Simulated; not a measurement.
# S4F2, PBE: a self-consistent calculation at fixed positions

Program: an electronic-structure code (development build), plane waves with its own PAW datasets. The cell is a known structure type with other elements put in, then strained and with its atoms displaced. It was generated, and needn't be a real material.

## Input

Lengths are in Å, energies in eV and positions fractional. Keys for the starting density, mixing and convergence are left out.

```yaml
crystal:
  lattice:
    - [3.58901, -0.012483, 0.027573]
    - [-0.012483, 3.652315, 0.002964]
    - [0.056337, 0.006057, 7.251247]
  atoms:
    - { symbol: S, position: [0.07225, 0.963975, 0.997129] }
    - { symbol: S, position: [0.513186, 0.552222, 0.990598] }
    - { symbol: S, position: [0.553361, 0.967871, 0.616359] }
    - { symbol: S, position: [0.98091, 0.428098, 0.346515] }
    - { symbol: F, position: [0.518343, 0.028701, 0.287724] }
    - { symbol: F, position: [0.951852, 0.491935, 0.752935] }
kpoints:
  mp_grid: { grid: [5, 5, 3], shift: [0.5, 0.0, 0.5] }
magnetization:
  spin_polarized: false
scf:
  occupations: { method: fermi_dirac, width: 0.0592 }
  lower_state_search: "off"
hamiltonian:
  pseudopotentials: { kind: paw }
  xc: pbe
basis:
  ecutwfc: 420
```

## Result

- Free energy: -5214.8598 eV per cell, -869.1433 eV per atom (its zero depends on the PAW datasets)
- Energy extrapolated to zero smearing: -5214.8160 eV per cell
- Valence electrons: 38
- k-points at the start of the run: 38
- Spin: not polarised

Electrons near each atom are the smooth valence density's integral over a sphere (radii in Å: S 1.32, F 0.96). The spheres may overlap, only waves up to 11 Å⁻¹ are summed, and the values aren't ionic charges.

| Atom | Electrons |
|---|---|
| S 1 | 5.06 |
| S 2 | 5.06 |
| S 3 | 4.66 |
| S 4 | 4.69 |
| F 5 | 6.56 |
| F 6 | 6.56 |

Long-wave Fourier components of the smooth valence density, as its integral over the cell times exp(-iG·r), in electrons:

| h k l | d, Å | Re | Im |
|---|---|---|---|
| 0 0 1 | 7.251 | 1.97 | -0.18 |
| 0 1 0 | 3.652 | 0.22 | -0.31 |
| 0 0 2 | 3.625 | -5.52 | 3.10 |
| 1 0 0 | 3.589 | -0.30 | 2.67 |
| 0 1 1 | 3.264 | -4.01 | -5.20 |
| 0 1 -1 | 3.260 | 0.19 | 9.33 |
| 1 0 1 | 3.236 | 0.15 | 4.70 |
| 1 0 -1 | 3.197 | 2.78 | -8.72 |
| 0 1 2 | 2.575 | 2.82 | 1.09 |
| 0 1 -2 | 2.571 | 0.05 | 3.64 |
| 1 0 2 | 2.570 | -1.20 | -1.56 |
| 1 -1 0 | 2.569 | -9.58 | -0.78 |
| 1 1 0 | 2.551 | -9.19 | -2.16 |
| 1 0 -2 | 2.531 | -1.38 | -3.52 |

This state isn't known to be the ground state.
